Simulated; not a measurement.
# OAg3, BLYP: a self-consistent calculation at fixed positions

Program: an electronic-structure code (development build), plane waves with its own PAW datasets. The cell is a known structure type with other elements put in, then strained and with its atoms displaced. It was generated, and needn't be a real material.

## Input

Lengths are in Å, energies in eV and positions fractional. Keys for the starting density, mixing and convergence are left out.

```yaml
crystal:
  lattice:
    - [3.84145, 0.002875, -0.001419]
    - [0.002875, 3.84636, -0.004277]
    - [-0.001419, -0.004277, 3.840129]
  atoms:
    - { symbol: O, position: [0.985436, 0.011515, 0.967298] }
    - { symbol: Ag, position: [0.018298, 0.490944, 0.508653] }
    - { symbol: Ag, position: [0.514427, 0.00393, 0.467674] }
    - { symbol: Ag, position: [0.511112, 0.488397, 0.030782] }
kpoints:
  mp_grid: { grid: [5, 5, 5], shift: [0.0, 0.5, 0.0] }
magnetization:
  spin_polarized: false
scf:
  occupations: { method: fermi_dirac, width: 0.0194 }
  lower_state_search: "off"
hamiltonian:
  pseudopotentials: { kind: paw }
  xc: blyp
basis:
  ecutwfc: 420
```

## Result

- Free energy: -23382.4338 eV per cell, -5845.6084 eV per atom (its zero depends on the PAW datasets)
- Energy extrapolated to zero smearing: -23382.4326 eV per cell
- Valence electrons: 63
- k-points at the start of the run: 63
- Spin: not polarised

Electrons near each atom are the smooth valence density's integral over a sphere (radii in Å: O 0.95, Ag 1.40). The spheres may overlap, only waves up to 11 Å⁻¹ are summed, and the values aren't ionic charges.

| Atom | Electrons |
|---|---|
| O 1 | 5.39 |
| Ag 2 | 18.19 |
| Ag 3 | 18.23 |
| Ag 4 | 18.24 |

Long-wave Fourier components of the smooth valence density, as its integral over the cell times exp(-iG·r), in electrons:

| h k l | d, Å | Re | Im |
|---|---|---|---|
| 0 1 0 | 3.846 | -9.54 | -2.62 |
| 1 0 0 | 3.841 | -9.61 | 1.10 |
| 0 0 1 | 3.840 | -9.64 | -3.98 |
| 0 1 -1 | 2.721 | -7.07 | -0.27 |
| 1 1 0 | 2.720 | -7.46 | 2.15 |
| 1 0 -1 | 2.717 | -7.96 | -4.61 |
| 1 -1 0 | 2.716 | -7.52 | 1.76 |
| 1 0 1 | 2.715 | -7.22 | 7.54 |
| 0 1 1 | 2.715 | -7.31 | -0.06 |
| 1 1 -1 | 2.222 | 31.4 | -1.79 |
| 1 -1 1 | 2.219 | 31.0 | -2.79 |
| 1 1 1 | 2.217 | 31.7 | -1.30 |
| 1 -1 -1 | 2.216 | 31.6 | -3.32 |
| 0 2 0 | 1.923 | 26.4 | 1.27 |

This state isn't known to be the ground state.
